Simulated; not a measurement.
# Sb2BaPt2, PBE: a self-consistent calculation at fixed positions

Program: an electronic-structure code (development build), plane waves with its own PAW datasets. The cell is a known structure type with other elements put in, then strained and with its atoms displaced. It was generated, and needn't be a real material.

## Input

Lengths are in Å, energies in eV and positions fractional. Keys for the starting density, mixing and convergence are left out.

```yaml
crystal:
  lattice:
    - [0.025284, 4.659576, 0.020219]
    - [4.546828, 0.025284, 0.001066]
    - [2.284342, 2.309932, -7.47702]
  atoms:
    - { symbol: Sb, position: [0.358167, 0.339099, 0.248473] }
    - { symbol: Sb, position: [0.648973, 0.583238, 0.736956] }
    - { symbol: Ba, position: [0.95062, 0.003416, 0.024267] }
    - { symbol: Pt, position: [0.762624, 0.230191, 0.490158] }
    - { symbol: Pt, position: [0.260354, 0.779949, 0.487849] }
kpoints:
  mp_grid: { grid: [4, 4, 3], shift: [0.0, 0.0, 0.5] }
magnetization:
  spin_polarized: false
scf:
  occupations: { method: fermi_dirac }
  lower_state_search: "off"
hamiltonian:
  pseudopotentials: { kind: paw }
  xc: pbe
basis:
  ecutwfc: 420
```

## Result

- Free energy: -43966.0345 eV per cell, -8793.2069 eV per atom (its zero depends on the PAW datasets)
- Energy extrapolated to zero smearing: -43965.9535 eV per cell
- Valence electrons: 76
- k-points at the start of the run: 26
- Spin: not polarised

Electrons near each atom are the smooth valence density's integral over a sphere (radii in Å: Sb 1.40, Ba 1.40, Pt 1.40). The spheres may overlap, only waves up to 11 Å⁻¹ are summed, and the values aren't ionic charges.

| Atom | Electrons |
|---|---|
| Sb 1 | 13.03 |
| Sb 2 | 12.95 |
| Ba 3 | 7.33 |
| Pt 4 | 16.67 |
| Pt 5 | 16.69 |

Long-wave Fourier components of the smooth valence density, as its integral over the cell times exp(-iG·r), in electrons:

| h k l | d, Å | Re | Im |
|---|---|---|---|
| 0 0 1 | 7.487 | -26.0 | -3.56 |
| 1 0 0 | 4.460 | -8.33 | 2.07 |
| 1 0 1 | 4.438 | -12.3 | 0.52 |
| 0 1 0 | 4.351 | -5.84 | -4.22 |
| 0 1 1 | 4.350 | -13.1 | -5.45 |
| 0 0 2 | 3.744 | 9.30 | 0.20 |
| 1 0 -1 | 3.421 | 19.5 | 0.81 |
| 1 0 2 | 3.391 | 17.5 | 0.96 |
| 0 1 -1 | 3.362 | 13.7 | 3.62 |
| 0 1 2 | 3.361 | 21.1 | 3.88 |
| 1 1 1 | 3.272 | -1.05 | 6.36 |
| 1 -1 0 | 3.236 | -1.30 | -2.74 |
| 1 1 0 | 3.005 | 22.8 | -1.72 |
| 1 1 2 | 2.991 | 25.4 | 0.87 |

This state isn't known to be the ground state.
